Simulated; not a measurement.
# F6NaRb2, PBE: a self-consistent calculation at fixed positions

Program: an electronic-structure code (development build), plane waves with its own PAW datasets. The cell is a crystal's, with a point defect. It was generated, and needn't be a real material.

## Input

Lengths are in Å, energies in eV and positions fractional. Keys for the starting density, mixing and convergence are left out.

```yaml
crystal:
  lattice:
    - [-0.13161, 4.26104, 4.441148]
    - [4.358966, -0.140226, 4.449764]
    - [4.215248, 4.125938, 0.003492]
  atoms:
    - { symbol: F, position: [0.755297, 0.24604, 0.275937] }
    - { symbol: F, position: [0.2637, 0.741623, 0.229631] }
    - { symbol: F, position: [0.198509, 0.798353, 0.761856] }
    - { symbol: F, position: [0.778485, 0.267781, 0.730621] }
    - { symbol: F, position: [0.244477, 0.201994, 0.788174] }
    - { symbol: F, position: [0.721011, 0.757662, 0.225238] }
    - { symbol: Na, position: [0.505946, 0.509552, 0.509584] }
    - { symbol: Rb, position: [0.268077, 0.274688, 0.239814] }
    - { symbol: Rb, position: [0.765373, 0.730098, 0.713194] }
kpoints:
  mp_grid: { grid: [4, 4, 4], shift: [0.0, 0.0, 0.0] }
magnetization:
  spin_polarized: false
scf:
  occupations: { method: gaussian, width: 0.0788 }
  lower_state_search: "off"
hamiltonian:
  pseudopotentials: { kind: paw }
  xc: pbe
basis:
  ecutwfc: 420
```

## Result

- Free energy: -12868.3921 eV per cell, -1429.8213 eV per atom (its zero depends on the PAW datasets)
- Energy extrapolated to zero smearing: -12868.3246 eV per cell
- Valence electrons: 69
- k-points at the start of the run: 36
- Spin: not polarised

Electrons near each atom are the smooth valence density's integral over a sphere (radii in Å: F 0.96, Na 1.40, Rb 1.40). The spheres may overlap, only waves up to 11 Å⁻¹ are summed, and the values aren't ionic charges.

| Atom | Electrons |
|---|---|
| F 1 | 6.49 |
| F 2 | 6.48 |
| F 3 | 6.46 |
| F 4 | 6.50 |
| F 5 | 6.46 |
| F 6 | 6.51 |
| Na 7 | 8.62 |
| Rb 8 | 7.45 |
| Rb 9 | 7.45 |

Long-wave Fourier components of the smooth valence density, as its integral over the cell times exp(-iG·r), in electrons:

| h k l | d, Å | Re | Im |
|---|---|---|---|
| 0 1 0 | 5.139 | -6.29 | 0.52 |
| 1 0 0 | 5.126 | -5.93 | 0.53 |
| 1 1 1 | 4.916 | -4.93 | 1.09 |
| 0 0 1 | 4.911 | -6.73 | 0.21 |
| 1 1 0 | 4.444 | 8.44 | -4.20 |
| 0 1 1 | 4.346 | 8.91 | 3.01 |
| 1 0 1 | 4.257 | 7.49 | 0.00 |
| 1 -1 0 | 3.143 | 5.26 | -2.62 |
| 1 2 1 | 3.111 | 4.43 | -2.81 |
| 1 0 -1 | 3.103 | 4.48 | -9.35 |
| 0 1 -1 | 3.076 | 5.08 | -1.65 |
| 2 1 1 | 3.072 | 4.61 | -3.01 |
| 1 1 2 | 2.949 | 3.25 | 3.01 |
| 1 2 0 | 2.683 | -7.42 | -0.05 |

This state isn't known to be the ground state.
